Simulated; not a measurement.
# ScCl6Rb2Br, r2SCAN: a self-consistent calculation at fixed positions

Program: an electronic-structure code (development build), plane waves with its own PAW datasets. The cell is a known structure type with other elements put in, then strained and with its atoms displaced. It was generated, and needn't be a real material.

## Input

Lengths are in Å, energies in eV and positions fractional. Keys for the starting density, mixing and convergence are left out.

```yaml
crystal:
  lattice:
    - [-0.002205, 7.370173, -0.123857]
    - [7.089925, -0.002205, -0.176793]
    - [3.669054, 3.771692, -5.067446]
  atoms:
    - { symbol: Sc, position: [0.98295, 0.98259, 0.986262] }
    - { symbol: Cl, position: [0.259725, 0.225082, 0.539254] }
    - { symbol: Cl, position: [0.802188, 0.774329, 0.432308] }
    - { symbol: Cl, position: [0.282123, 0.214316, 0.944789] }
    - { symbol: Cl, position: [0.206419, 0.743373, 0.004068] }
    - { symbol: Cl, position: [0.735264, 0.770252, 0.021557] }
    - { symbol: Cl, position: [0.753947, 0.223232, 0.058741] }
    - { symbol: Rb, position: [0.216751, 0.735068, 0.578531] }
    - { symbol: Rb, position: [0.726981, 0.226023, 0.551949] }
    - { symbol: Br, position: [0.514199, 0.472987, 0.021277] }
kpoints:
  mp_grid: { grid: [3, 3, 4], shift: [0.0, 0.5, 0.5] }
magnetization:
  spin_polarized: false
scf:
  occupations: { method: fermi_dirac }
  lower_state_search: "off"
hamiltonian:
  pseudopotentials: { kind: paw }
  xc: r2scan
basis:
  ecutwfc: 500
```

## Result

- Free energy: -18004.9838 eV per cell, -1800.4984 eV per atom (its zero depends on the PAW datasets)
- Energy extrapolated to zero smearing: -18004.8657 eV per cell
- Valence electrons: 78
- k-points at the start of the run: 18
- Spin: not polarised

Electrons near each atom are the smooth valence density's integral over a sphere (radii in Å: Sc 1.40, Cl 1.28, Rb 1.40, Br 1.40). The spheres may overlap, only waves up to 11 Å⁻¹ are summed, and the values aren't ionic charges.

| Atom | Electrons |
|---|---|
| Sc 1 | 10.29 |
| Cl 2 | 6.35 |
| Cl 3 | 6.32 |
| Cl 4 | 6.26 |
| Cl 5 | 6.29 |
| Cl 6 | 6.38 |
| Cl 7 | 6.26 |
| Rb 8 | 7.45 |
| Rb 9 | 7.46 |
| Br 10 | 5.96 |

Long-wave Fourier components of the smooth valence density, as its integral over the cell times exp(-iG·r), in electrons:

| h k l | d, Å | Re | Im |
|---|---|---|---|
| 1 0 1 | 5.994 | 11.6 | 2.12 |
| 0 1 1 | 5.887 | 7.58 | 3.00 |
| 1 0 0 | 5.797 | 5.59 | 1.44 |
| 0 1 0 | 5.612 | 8.59 | 0.34 |
| 1 -1 0 | 5.111 | 11.1 | -5.55 |
| 1 1 1 | 5.101 | 11.4 | 1.94 |
| 0 0 1 | 4.910 | 12.6 | 3.29 |
| 2 0 1 | 3.683 | 12.5 | -2.56 |
| 1 1 2 | 3.649 | 11.4 | -5.77 |
| 1 -1 -1 | 3.563 | 10.4 | 2.29 |
| 0 2 1 | 3.542 | 13.0 | 0.53 |
| 1 -1 1 | 3.519 | 12.5 | -1.96 |
| 1 1 0 | 3.436 | 11.3 | 8.17 |
| 2 1 2 | 3.150 | 4.98 | 3.38 |

This state isn't known to be the ground state.
